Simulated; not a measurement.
# Rb2As2Na2, PBE: a self-consistent calculation at fixed positions

Program: an electronic-structure code (development build), plane waves with its own PAW datasets. The cell is a known structure type with other elements put in, at an estimated volume. It was generated, and needn't be a real material.

## Input

Lengths are in Å, energies in eV and positions fractional. Keys for the starting density, mixing and convergence are left out.

```yaml
crystal:
  lattice:
    - [2.143587, 3.7128, 0.0]
    - [-2.143587, 3.7128, 0.0]
    - [0.0, 0.0, 12.563612]
  atoms:
    - { symbol: Rb, position: [0.0, 0.0, 0.35787] }
    - { symbol: Rb, position: [0.0, 0.0, 0.85787] }
    - { symbol: As, position: [0.33333, 0.33334, 0.4737] }
    - { symbol: As, position: [0.66667, 0.66666, 0.9737] }
    - { symbol: Na, position: [0.66667, 0.66666, 0.6437] }
    - { symbol: Na, position: [0.33333, 0.33334, 0.1437] }
kpoints:
  mp_grid: { grid: [5, 5, 2], shift: [0.0, 0.0, 0.5] }
magnetization:
  spin_polarized: false
scf:
  occupations: { method: gaussian, width: 0.161 }
  lower_state_search: "off"
hamiltonian:
  pseudopotentials: { kind: paw }
  xc: pbe
basis:
  ecutwfc: 420
```

## Result

- Free energy: -19217.4507 eV per cell, -3202.9085 eV per atom (its zero depends on the PAW datasets)
- Energy extrapolated to zero smearing: -19217.4180 eV per cell
- Valence electrons: 66
- k-points at the start of the run: 5
- Spin: not polarised

Electrons near each atom are the smooth valence density's integral over a sphere (radii in Å: Rb 1.40, As 1.40, Na 1.40). The spheres may overlap, only waves up to 11 Å⁻¹ are summed, and the values aren't ionic charges.

| Atom | Electrons |
|---|---|
| Rb 1 | 7.59 |
| Rb 2 | 7.59 |
| As 3 | 13.89 |
| As 4 | 13.89 |
| Na 5 | 8.19 |
| Na 6 | 8.19 |

Long-wave Fourier components of the smooth valence density, as its integral over the cell times exp(-iG·r), in electrons:

| h k l | d, Å | Re | Im |
|---|---|---|---|
| 0 0 2 | 6.282 | 19.3 | 7.20 |
| 0 1 0 | 3.713 | -8.15 | 0.00 |
| 1 0 0 | 3.713 | -8.15 | 0.00 |
| 1 1 0 | 3.713 | -8.15 | 0.00 |
| 0 1 1 | 3.561 | -12.8 | 11.5 |
| 0 1 -1 | 3.561 | 12.8 | 11.5 |
| 1 0 1 | 3.561 | -12.8 | 11.5 |
| 1 0 -1 | 3.561 | 12.8 | 11.5 |
| 1 1 1 | 3.561 | 12.8 | -11.5 |
| 1 1 -1 | 3.561 | -12.8 | -11.5 |
| 0 1 2 | 3.196 | -10.3 | 12.0 |
| 0 1 -2 | 3.196 | -10.3 | -12.0 |
| 1 0 2 | 3.196 | -10.3 | 12.0 |
| 1 0 -2 | 3.196 | -10.3 | -12.0 |

This state isn't known to be the ground state.
